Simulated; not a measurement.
# BaTiO3, PBE: a self-consistent calculation at fixed positions

Program: an electronic-structure code (development build), plane waves with its own PAW datasets. The cell matches entry 9016152 of the Crystallography Open Database, at 1.032 times its volume per atom.

## Input

Lengths are in Å, energies in eV and positions fractional. Keys for the starting density, mixing and convergence are left out.

```yaml
crystal:
  lattice:
    - [4.04592019, 0.0, 0.0]
    - [0.01150867, 4.04589998, 0.0]
    - [0.01150867, 0.01147836, 4.04588988]
  atoms:
    - { symbol: Ba, position: [0.0, 0.0, 0.0] }
    - { symbol: Ti, position: [0.4845, 0.4845, 0.4845] }
    - { symbol: O, position: [0.5086, 0.5086, 0.0175] }
    - { symbol: O, position: [0.0175, 0.5086, 0.5086] }
    - { symbol: O, position: [0.5086, 0.0175, 0.5086] }
kpoints:
  mp_grid: { grid: [5, 5, 5], shift: [0.0, 0.0, 0.0] }
magnetization:
  spin_polarized: false
scf:
  occupations: { method: fermi_dirac }
  lower_state_search: "off"
hamiltonian:
  pseudopotentials: { kind: paw }
  xc: pbe
basis:
  ecutwfc: 420
```

## Result

- Free energy: -10159.6225 eV per cell, -2031.9245 eV per atom (its zero depends on the PAW datasets)
- Energy extrapolated to zero smearing: -10159.6225 eV per cell
- Valence electrons: 40
- k-points at the start of the run: 19
- Spin: not polarised

Electrons near each atom are the smooth valence density's integral over a sphere (radii in Å: Ba 1.40, Ti 1.40, O 0.95). The spheres may overlap, only waves up to 11 Å⁻¹ are summed, and the values aren't ionic charges.

| Atom | Electrons |
|---|---|
| Ba 1 | 7.43 |
| Ti 2 | 11.77 |
| O 3 | 5.70 |
| O 4 | 5.70 |
| O 5 | 5.70 |

Long-wave Fourier components of the smooth valence density, as its integral over the cell times exp(-iG·r), in electrons:

| h k l | d, Å | Re | Im |
|---|---|---|---|
| 0 0 1 | 4.046 | -8.52 | -0.88 |
| 0 1 0 | 4.046 | -8.52 | -0.88 |
| 1 0 0 | 4.046 | -8.52 | -0.88 |
| 0 1 1 | 2.865 | 5.62 | 2.35 |
| 1 0 1 | 2.865 | 5.62 | 2.35 |
| 1 1 0 | 2.865 | 5.62 | 2.35 |
| 1 0 -1 | 2.857 | 5.64 | 0.00 |
| 0 1 -1 | 2.857 | 5.64 | 0.00 |
| 1 -1 0 | 2.857 | 5.64 | 0.00 |
| 1 1 1 | 2.342 | 7.16 | -4.12 |
| 1 -1 -1 | 2.334 | 7.12 | 1.38 |
| 1 1 -1 | 2.334 | 7.12 | -1.38 |
| 1 -1 1 | 2.334 | 7.12 | -1.38 |
| 0 0 2 | 2.023 | 14.9 | -0.43 |

This state isn't known to be the ground state.
